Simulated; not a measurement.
# O2H2Cl, r2SCAN: a self-consistent calculation at fixed positions

Program: an electronic-structure code (development build), plane waves with its own PAW datasets. The system is an isolated atom, molecule or cluster in a periodic box.

## Input

Lengths are in Å, energies in eV and positions fractional. Keys for the starting density, mixing and convergence are left out.

```yaml
crystal:
  lattice:
    - [12.59622, 0.0, 0.0]
    - [0.0, 12.59622, 0.0]
    - [0.0, 0.0, 12.59622]
  atoms:
    - { symbol: O, position: [0.5, 0.5, 0.5] }
    - { symbol: O, position: [0.5, 0.5, 0.603419979] }
    - { symbol: H, position: [0.5, 0.561605782, 0.649624315] }
    - { symbol: H, position: [0.5, 0.438394218, 0.649624315] }
    - { symbol: Cl, position: [0.5, 0.5, 0.375468296] }
kpoints:
  mp_grid: { grid: [1, 1, 1], shift: [0.0, 0.0, 0.0] }
magnetization:
  spin_polarized: true
scf:
  occupations: { method: fermi_dirac }
hamiltonian:
  pseudopotentials: { kind: paw }
  xc: r2scan
basis:
  ecutwfc: 500
```

## Result

- Free energy: -2241.9337 eV per cell, -448.3867 eV per atom (its zero depends on the PAW datasets)
- Energy extrapolated to zero smearing: -2241.9267 eV per cell
- Valence electrons: 21
- k-points at the start of the run: 1
- Spin: collinear
- Total spin moment of the cell: about -1.0 μB

Electrons near each atom are the smooth valence density's integral over a sphere (radii in Å: O 0.95, H 0.66, Cl 1.28). The spheres may overlap, only waves up to 11 Å⁻¹ are summed, and the values aren't ionic charges. The spin moments are the program's own, from other spheres that don't overlap.

| Atom | Electrons | Spin moment, μB |
|---|---|---|
| O 1 | 6.24 | -0.13 |
| O 2 | 6.31 | -0.10 |
| H 3 | 1.03 | -0.01 |
| H 4 | 1.03 | -0.01 |
| Cl 5 | 6.73 | -0.18 |

Long-wave Fourier components of the smooth valence density, as its integral over the cell times exp(-iG·r), in electrons:

| h k l | d, Å | Re | Im |
|---|---|---|---|
| 0 0 1 | 12.596 | -16.5 | -0.12 |
| 0 1 0 | 12.596 | -20.3 | 0.00 |
| 1 0 0 | 12.596 | -20.4 | 0.00 |
| 0 1 1 | 8.907 | 16.0 | 0.06 |
| 0 1 -1 | 8.907 | 16.0 | -0.06 |
| 1 0 1 | 8.907 | 16.1 | 0.00 |
| 1 0 -1 | 8.907 | 16.1 | 0.00 |
| 1 1 0 | 8.907 | 19.7 | 0.00 |
| 1 -1 0 | 8.907 | 19.7 | 0.00 |
| 1 1 1 | 7.272 | -15.6 | 0.05 |
| 1 1 -1 | 7.272 | -15.6 | -0.05 |
| 1 -1 1 | 7.272 | -15.6 | 0.05 |
| 1 -1 -1 | 7.272 | -15.6 | -0.05 |
| 0 0 2 | 6.298 | 6.72 | -0.57 |

This state isn't known to be the ground state.
